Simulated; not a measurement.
# BaSnAg2Se4, PBE: a self-consistent calculation at fixed positions

Program: an electronic-structure code (development build), plane waves with its own PAW datasets. The cell matches entry 4000566 of the Crystallography Open Database, at 0.974 times its volume per atom.

## Input

Lengths are in Å, energies in eV and positions fractional. Keys for the starting density, mixing and convergence are left out.

```yaml
crystal:
  lattice:
    - [-3.526147, 3.716444, 4.131778]
    - [3.526147, -3.716444, 4.131778]
    - [3.526147, 3.716444, -4.131778]
  atoms:
    - { symbol: Ba, position: [0.0, 0.0, 0.0] }
    - { symbol: Sn, position: [0.5, 0.5, 0.0] }
    - { symbol: Ag, position: [0.69269, 0.19269, 0.5] }
    - { symbol: Ag, position: [0.30731, 0.80731, 0.5] }
    - { symbol: Se, position: [0.52386, 0.53313, 0.40103] }
    - { symbol: Se, position: [0.1321, 0.12283, 0.59897] }
    - { symbol: Se, position: [0.47614, 0.87717, 0.00927] }
    - { symbol: Se, position: [0.8679, 0.46687, 0.99073] }
kpoints:
  mp_grid: { grid: [3, 4, 4], shift: [0.0, 0.0, 0.5] }
magnetization:
  spin_polarized: false
scf:
  occupations: { method: fermi_dirac }
  lower_state_search: "off"
hamiltonian:
  pseudopotentials: { kind: paw }
  xc: pbe
basis:
  ecutwfc: 420
```

## Result

- Free energy: -49036.8895 eV per cell, -6129.6112 eV per atom (its zero depends on the PAW datasets)
- Energy extrapolated to zero smearing: -49036.8878 eV per cell
- Valence electrons: 126
- k-points at the start of the run: 24
- Spin: not polarised

Electrons near each atom are the smooth valence density's integral over a sphere (radii in Å: Ba 1.40, Sn 1.40, Ag 1.40, Se 1.40). The spheres may overlap, only waves up to 11 Å⁻¹ are summed, and the values aren't ionic charges.

| Atom | Electrons |
|---|---|
| Ba 1 | 7.32 |
| Sn 2 | 12.42 |
| Ag 3 | 18.04 |
| Ag 4 | 18.04 |
| Se 5 | 15.10 |
| Se 6 | 15.10 |
| Se 7 | 15.10 |
| Se 8 | 15.10 |

Long-wave Fourier components of the smooth valence density, as its integral over the cell times exp(-iG·r), in electrons:

| h k l | d, Å | Re | Im |
|---|---|---|---|
| 0 1 -1 | 5.526 | -25.2 | 0.00 |
| 1 0 0 | 5.526 | -25.2 | 0.00 |
| 0 1 0 | 5.364 | -0.29 | 0.00 |
| 1 0 -1 | 5.364 | -0.29 | 0.00 |
| 0 0 1 | 5.116 | -9.84 | 0.00 |
| 1 -1 0 | 5.116 | -9.84 | 0.00 |
| 1 1 -1 | 4.132 | -35.9 | 0.00 |
| 1 -1 1 | 3.716 | 4.71 | 0.00 |
| 1 -1 -1 | 3.526 | 1.00 | 0.00 |
| 0 2 -1 | 3.214 | 29.9 | 34.3 |
| 1 1 0 | 3.214 | 29.9 | -34.3 |
| 1 1 -2 | 3.214 | 29.9 | -34.3 |
| 2 0 -1 | 3.214 | 29.9 | 34.3 |
| 0 1 -2 | 3.055 | 8.82 | 23.6 |

This state isn't known to be the ground state.
